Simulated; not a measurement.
# Li6Hg2, a composed functional: a self-consistent calculation at fixed positions

Program: an electronic-structure code (development build), plane waves with its own PAW datasets. The cell is strained, with displaced atoms. It was generated, and needn't be a real material.

## Input

Lengths are in Å, energies in eV and positions fractional. Keys for the starting density, mixing and convergence are left out.

```yaml
crystal:
  lattice:
    - [-3.275561, -0.143314, 3.268744]
    - [3.277421, 0.001541, 3.270604]
    - [0.144855, 6.54573, -0.141773]
  atoms:
    - { symbol: Li, position: [0.989085, 0.488636, 0.260384] }
    - { symbol: Li, position: [0.489652, 0.003907, 0.757529] }
    - { symbol: Li, position: [0.002429, 0.505954, 0.744993] }
    - { symbol: Li, position: [0.48108, 0.997827, 0.248666] }
    - { symbol: Hg, position: [0.987377, 0.001313, 0.009166] }
    - { symbol: Hg, position: [0.503084, 0.506845, 0.500231] }
    - { symbol: Li, position: [0.986831, 0.990018, 0.494323] }
    - { symbol: Li, position: [0.495551, 0.479426, 0.999435] }
kpoints:
  mp_grid: { grid: [4, 4, 3], shift: [0.5, 0.0, 0.0] }
magnetization:
  spin_polarized: false
scf:
  occupations: { method: gaussian, width: 0.0279 }
  lower_state_search: "off"
hamiltonian:
  pseudopotentials: { kind: paw }
  xc:
    exchange: { pbe: { weight: 1.0, kappa: 1.214, mu: 0.1503 } }
    correlation: pbesol
basis:
  ecutwfc: 420
```

## Result

- Free energy: -28664.0118 eV per cell, -3583.0015 eV per atom (its zero depends on the PAW datasets)
- Energy extrapolated to zero smearing: -28664.0118 eV per cell
- Valence electrons: 58
- k-points at the start of the run: 24
- Spin: not polarised

Electrons near each atom are the smooth valence density's integral over a sphere (radii in Å: Li 1.40, Hg 1.40). The spheres may overlap, only waves up to 11 Å⁻¹ are summed, and the values aren't ionic charges.

| Atom | Electrons |
|---|---|
| Li 1 | 2.71 |
| Li 2 | 2.68 |
| Li 3 | 2.68 |
| Li 4 | 2.72 |
| Hg 5 | 18.61 |
| Hg 6 | 18.61 |
| Li 7 | 2.56 |
| Li 8 | 2.56 |

Long-wave Fourier components of the smooth valence density, as its integral over the cell times exp(-iG·r), in electrons:

| h k l | d, Å | Re | Im |
|---|---|---|---|
| 0 0 1 | 6.536 | -0.14 | -1.10 |
| 0 1 0 | 4.630 | 0.04 | 0.31 |
| 1 0 0 | 4.621 | -0.04 | 1.43 |
| 1 0 -1 | 3.888 | 25.1 | 1.60 |
| 0 1 1 | 3.779 | 25.4 | -2.11 |
| 0 1 -1 | 3.777 | 25.7 | -0.19 |
| 1 0 1 | 3.668 | 24.5 | -0.32 |
| 1 -1 0 | 3.274 | 22.8 | 0.92 |
| 0 0 2 | 3.268 | 22.7 | -1.15 |
| 1 1 0 | 3.267 | 22.7 | 0.18 |
| 1 -1 -1 | 2.981 | -0.08 | 1.31 |
| 1 1 -1 | 2.975 | 0.50 | 2.45 |
| 1 -1 1 | 2.877 | 0.08 | -0.19 |
| 1 1 1 | 2.873 | -0.40 | 0.87 |

This state isn't known to be the ground state.
